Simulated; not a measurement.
# Bi2Ba2S8B2, PBE: a self-consistent calculation at fixed positions

Program: an electronic-structure code (development build), plane waves with its own PAW datasets. The cell is strained, with displaced atoms. It was generated, and needn't be a real material.

## Input

Lengths are in Å, energies in eV and positions fractional. Keys for the starting density, mixing and convergence are left out.

```yaml
crystal:
  lattice:
    - [-0.093282, 6.212586, -0.063216]
    - [7.70468, -3.218226, 0.12735]
    - [1.459075, 0.052237, -7.517806]
  atoms:
    - { symbol: Bi, position: [0.448796, 0.891546, 0.252573] }
    - { symbol: Bi, position: [0.560742, 0.09887, 0.732685] }
    - { symbol: Ba, position: [0.819199, 0.626035, 0.685993] }
    - { symbol: Ba, position: [0.190822, 0.363173, 0.303965] }
    - { symbol: S, position: [0.354259, 0.675893, 0.554062] }
    - { symbol: S, position: [0.650863, 0.307803, 0.445825] }
    - { symbol: S, position: [0.961067, 0.926154, 0.307359] }
    - { symbol: S, position: [0.026042, 0.059922, 0.674598] }
    - { symbol: S, position: [0.600751, 0.716701, 0.063295] }
    - { symbol: S, position: [0.903635, 0.281162, 0.936891] }
    - { symbol: S, position: [0.385941, 0.290297, 0.928065] }
    - { symbol: S, position: [0.094965, 0.715821, 0.080441] }
    - { symbol: B, position: [0.897821, 0.80421, 0.163154] }
    - { symbol: B, position: [0.104492, 0.202133, 0.839246] }
kpoints:
  mp_grid: { grid: [3, 3, 3], shift: [0.5, 0.5, 0.0] }
magnetization:
  spin_polarized: false
scf:
  occupations: { method: fermi_dirac }
  lower_state_search: "off"
hamiltonian:
  pseudopotentials: { kind: paw }
  xc: pbe
basis:
  ecutwfc: 420
```

## Result

- Free energy: -44232.8497 eV per cell, -3159.4893 eV per atom (its zero depends on the PAW datasets)
- Energy extrapolated to zero smearing: -44232.8496 eV per cell
- Valence electrons: 104
- k-points at the start of the run: 14
- Spin: not polarised

Electrons near each atom are the smooth valence density's integral over a sphere (radii in Å: Bi 1.40, Ba 1.40, S 1.32, B 1.15). The spheres may overlap, only waves up to 11 Å⁻¹ are summed, and the values aren't ionic charges.

| Atom | Electrons |
|---|---|
| Bi 1 | 12.71 |
| Bi 2 | 12.66 |
| Ba 3 | 7.31 |
| Ba 4 | 7.32 |
| S 5 | 5.25 |
| S 6 | 5.29 |
| S 7 | 5.78 |
| S 8 | 5.48 |
| S 9 | 5.43 |
| S 10 | 5.47 |
| S 11 | 5.50 |
| S 12 | 5.51 |
| B 13 | 3.67 |
| B 14 | 3.34 |

Long-wave Fourier components of the smooth valence density, as the integral over the cell of the density times exp(-iG·r), in electrons:

| h k l | d, Å | Re | Im |
|---|---|---|---|
| 0 0 1 | 7.534 | 0.04 | -0.79 |
| 0 1 0 | 7.533 | 12.4 | 0.48 |
| 0 1 1 | 5.878 | 17.0 | 0.43 |
| 1 -1 0 | 5.809 | -8.24 | 1.93 |
| 1 0 0 | 5.676 | -9.40 | 0.65 |
| 0 1 -1 | 4.907 | -17.1 | 0.64 |
| 1 0 1 | 4.731 | -8.66 | -0.96 |
| 1 -1 -1 | 4.717 | -7.45 | 1.44 |
| 1 -1 1 | 4.492 | 12.2 | 0.45 |
| 1 0 -1 | 4.359 | 14.0 | -0.74 |
| 1 -2 0 | 3.969 | -9.25 | 1.09 |
| 1 1 0 | 3.844 | -7.97 | 0.81 |
| 0 0 2 | 3.767 | -17.6 | -2.95 |
| 0 2 0 | 3.767 | -11.6 | 0.48 |

This state isn't known to be the ground state.
